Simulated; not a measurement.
# OH2, r2SCAN: a self-consistent calculation at fixed positions

Program: an electronic-structure code (development build), plane waves with its own PAW datasets. The system is an isolated atom, molecule or cluster in a periodic box.

## Input

Lengths are in Å, energies in eV and positions fractional. Keys for the starting density, mixing and convergence are left out.

```yaml
crystal:
  lattice:
    - [11.498769, 0.0, 0.0]
    - [0.0, 12.263322, 0.0]
    - [0.0, 0.0, 11.673713]
  atoms:
    - { symbol: O, position: [0.527396593, 0.48585696, 0.523980531] }
    - { symbol: H, position: [0.48556684, 0.556860907, 0.534479082] }
    - { symbol: H, position: [0.472603407, 0.443139093, 0.465520918] }
kpoints:
  mp_grid: { grid: [1, 1, 1], shift: [0.0, 0.0, 0.0] }
magnetization:
  spin_polarized: false
scf:
  occupations: { method: fermi_dirac }
  lower_state_search: "off"
hamiltonian:
  pseudopotentials: { kind: paw }
  xc: r2scan
basis:
  ecutwfc: 500
```

## Result

- Free energy: -600.1014 eV per cell, -200.0338 eV per atom (its zero depends on the PAW datasets)
- Energy extrapolated to zero smearing: -600.1014 eV per cell
- Valence electrons: 8
- k-points at the start of the run: 1
- Spin: not polarised

Electrons near each atom are the smooth valence density's integral over a sphere (radii in Å: O 0.95, H 0.66). The spheres may overlap, only waves up to 11 Å⁻¹ are summed, and the values aren't ionic charges.

| Atom | Electrons |
|---|---|
| O 1 | 5.85 |
| H 2 | 0.97 |
| H 3 | 0.83 |

Long-wave Fourier components of the smooth valence density, as its integral over the cell times exp(-iG·r), in electrons:

| h k l | d, Å | Re | Im |
|---|---|---|---|
| 0 1 0 | 12.263 | -7.71 | -0.57 |
| 0 0 1 | 11.674 | -7.68 | 0.96 |
| 1 0 0 | 11.499 | -7.67 | 0.92 |
| 0 1 1 | 8.455 | 7.42 | -0.39 |
| 0 1 -1 | 8.455 | 7.39 | 1.49 |
| 1 1 0 | 8.388 | 7.47 | -0.36 |
| 1 -1 0 | 8.388 | 7.33 | -1.46 |
| 1 0 1 | 8.192 | 7.21 | -1.82 |
| 1 0 -1 | 8.192 | 7.52 | 0.03 |
| 1 1 1 | 6.812 | -7.04 | 1.27 |
| 1 1 -1 | 6.812 | -7.31 | -0.57 |
| 1 -1 1 | 6.812 | -6.87 | 2.28 |
| 1 -1 -1 | 6.812 | -7.20 | 0.53 |
| 0 2 0 | 6.132 | 6.92 | 1.07 |

This state isn't known to be the ground state.
